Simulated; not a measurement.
# Os5Si4Lu4, a composed functional: a self-consistent calculation at fixed positions

Program: an electronic-structure code (development build), plane waves with its own PAW datasets. The system is an isolated atom, molecule or cluster in a periodic box.

## Input

Lengths are in Å, energies in eV and positions fractional. Keys for the starting density, mixing and convergence are left out.

```yaml
crystal:
  lattice:
    - [12.050487, 0.0, 0.0]
    - [0.0, 12.459878, 0.0]
    - [0.0, 0.0, 12.53469]
  atoms:
    - { symbol: Os, position: [0.544724224, 0.431478256, 0.285471859], spin: 2 }
    - { symbol: Si, position: [0.56154577, 0.592688172, 0.375369977] }
    - { symbol: Os, position: [0.67631851, 0.603934853, 0.523961548], spin: 2 }
    - { symbol: Os, position: [0.296942465, 0.350763885, 0.485539805], spin: 2 }
    - { symbol: Os, position: [0.484369646, 0.477104146, 0.506810845], spin: 2 }
    - { symbol: Si, position: [0.47029427, 0.318257935, 0.410667552] }
    - { symbol: Si, position: [0.314689362, 0.51068471, 0.571303226] }
    - { symbol: Lu, position: [0.318857532, 0.54195641, 0.331740106] }
    - { symbol: Os, position: [0.431303193, 0.52033867, 0.714528141], spin: 2 }
    - { symbol: Lu, position: [0.703057535, 0.368841672, 0.465350609] }
    - { symbol: Si, position: [0.595039737, 0.485655308, 0.642275161] }
    - { symbol: Lu, position: [0.455989793, 0.712814106, 0.561816448] }
    - { symbol: Lu, position: [0.453744408, 0.287185894, 0.643833685] }
kpoints:
  mp_grid: { grid: [1, 1, 1], shift: [0.0, 0.0, 0.0] }
magnetization:
  spin_polarized: true
scf:
  occupations: { method: fermi_dirac, width: 0.0636 }
hamiltonian:
  pseudopotentials: { kind: paw }
  xc:
    exchange: { pbe: { weight: 1.0, kappa: 0.459, mu: 0.1224 } }
    correlation: pbesol
basis:
  ecutwfc: 420
```

## Result

- Free energy: -117089.8320 eV per cell, -9006.9102 eV per atom (its zero depends on the PAW datasets)
- Energy extrapolated to zero smearing: -117089.7420 eV per cell
- Valence electrons: 196
- k-points at the start of the run: 1
- Spin: collinear
- Total spin moment of the cell: about 1.6 μB

Electrons near each atom are the smooth valence density's integral over a sphere (radii in Å: Os 1.40, Si 1.40, Lu 1.40). The spheres may overlap, only waves up to 11 Å⁻¹ are summed, and the values aren't ionic charges. The spin moments are the program's own, from other spheres that don't overlap.

| Atom | Electrons | Spin moment, μB |
|---|---|---|
| Os 1 | 14.85 | 0.02 |
| Si 2 | 3.80 | 0.00 |
| Os 3 | 14.87 | 0.01 |
| Os 4 | 14.93 | 0.01 |
| Os 5 | 15.59 | 0.00 |
| Si 6 | 3.91 | 0.00 |
| Si 7 | 4.09 | 0.00 |
| Lu 8 | 22.70 | 0.09 |
| Os 9 | 14.97 | 0.02 |
| Lu 10 | 22.76 | 0.07 |
| Si 11 | 4.30 | 0.00 |
| Lu 12 | 22.73 | 0.09 |
| Lu 13 | 22.81 | 0.07 |

Long-wave Fourier components of the smooth valence density, as its integral over the cell times exp(-iG·r), in electrons:

| h k l | d, Å | Re | Im |
|---|---|---|---|
| 0 0 1 | 12.535 | -138 | 3.33 |
| 0 1 0 | 12.460 | -130 | -22.6 |
| 1 0 0 | 12.050 | -131 | -17.5 |
| 0 1 1 | 8.837 | 86.1 | 26.7 |
| 0 1 -1 | 8.837 | 85.2 | 1.87 |
| 1 0 1 | 8.687 | 88.0 | -12.1 |
| 1 0 -1 | 8.687 | 85.4 | 18.1 |
| 1 1 0 | 8.662 | 85.4 | 20.2 |
| 1 -1 0 | 8.662 | 78.8 | 0.68 |
| 1 1 1 | 7.126 | -47.6 | -11.8 |
| 1 1 -1 | 7.126 | -54.3 | 12.5 |
| 1 -1 1 | 7.126 | -43.1 | 11.7 |
| 1 -1 -1 | 7.126 | -55.4 | -7.20 |
| 0 0 2 | 6.267 | 37.8 | -11.2 |

This state isn't known to be the ground state.
